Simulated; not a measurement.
# NdS2Rb, r2SCAN: a self-consistent calculation at fixed positions

Program: an electronic-structure code (development build), plane waves with its own PAW datasets. The cell is a crystal's, with a point defect. It was generated, and needn't be a real material.

## Input

Lengths are in Å, energies in eV and positions fractional. Keys for the starting density, mixing and convergence are left out.

```yaml
crystal:
  lattice:
    - [2.009291, 3.493905, 0.03614]
    - [-2.067117, 3.527291, -0.047199]
    - [0.172691, -2.352152, 7.737987]
  atoms:
    - { symbol: Nd, position: [0.505728, 0.591731, 0.514331], spin: 3.0 }
    - { symbol: S, position: [0.238627, 0.245106, 0.676514] }
    - { symbol: S, position: [0.74666, 0.770306, 0.289754] }
    - { symbol: Rb, position: [0.023089, 0.982829, 0.993488] }
kpoints:
  mp_grid: { grid: [5, 5, 3], shift: [0.0, 0.5, 0.0] }
magnetization:
  spin_polarized: true
  magnetic_field: -114.92
scf:
  occupations: { method: fermi_dirac, width: 0.0181 }
hamiltonian:
  pseudopotentials: { kind: paw }
  xc: r2scan
basis:
  ecutwfc: 500
```

## Result

- Free energy: -12442.6729 eV per cell, -3110.6682 eV per atom (its zero depends on the PAW datasets)
- Energy extrapolated to zero smearing: -12442.6729 eV per cell
- Valence electrons: 35
- k-points at the start of the run: 38
- Spin: collinear
- Total spin moment of the cell: about -3.0 μB

Electrons near each atom are the smooth valence density's integral over a sphere (radii in Å: Nd 1.40, S 1.32, Rb 1.40). The spheres may overlap, only waves up to 11 Å⁻¹ are summed, and the values aren't ionic charges. The spin moments are the program's own, from other spheres that don't overlap.

| Atom | Electrons | Spin moment, μB |
|---|---|---|
| Nd 1 | 11.61 | -2.95 |
| S 2 | 5.56 | 0.03 |
| S 3 | 5.37 | 0.05 |
| Rb 4 | 7.48 | 0.00 |

Long-wave Fourier components of the smooth valence density, as its integral over the cell times exp(-iG·r), in electrons:

| h k l | d, Å | Re | Im |
|---|---|---|---|
| 0 0 1 | 7.729 | -8.14 | 0.92 |
| 0 0 2 | 3.865 | 8.03 | -2.30 |
| 0 1 0 | 3.489 | -0.95 | 4.71 |
| 1 0 0 | 3.477 | -2.61 | -0.44 |
| 1 1 -1 | 3.472 | -0.01 | 3.30 |
| 0 1 -1 | 3.428 | 5.24 | -2.28 |
| 1 1 0 | 3.357 | 4.42 | -4.48 |
| 1 0 -1 | 3.319 | 5.98 | -0.12 |
| 1 0 1 | 3.041 | 16.0 | -0.48 |
| 1 1 -2 | 3.006 | 14.5 | -4.21 |
| 0 1 1 | 2.979 | 14.0 | -3.07 |
| 0 1 -2 | 2.869 | 1.07 | 1.78 |
| 1 1 1 | 2.795 | 1.34 | 4.15 |
| 1 0 -2 | 2.749 | 0.68 | -2.15 |

This state isn't known to be the ground state. An open f shell has many self-consistent states, and a run often ends in a higher one.
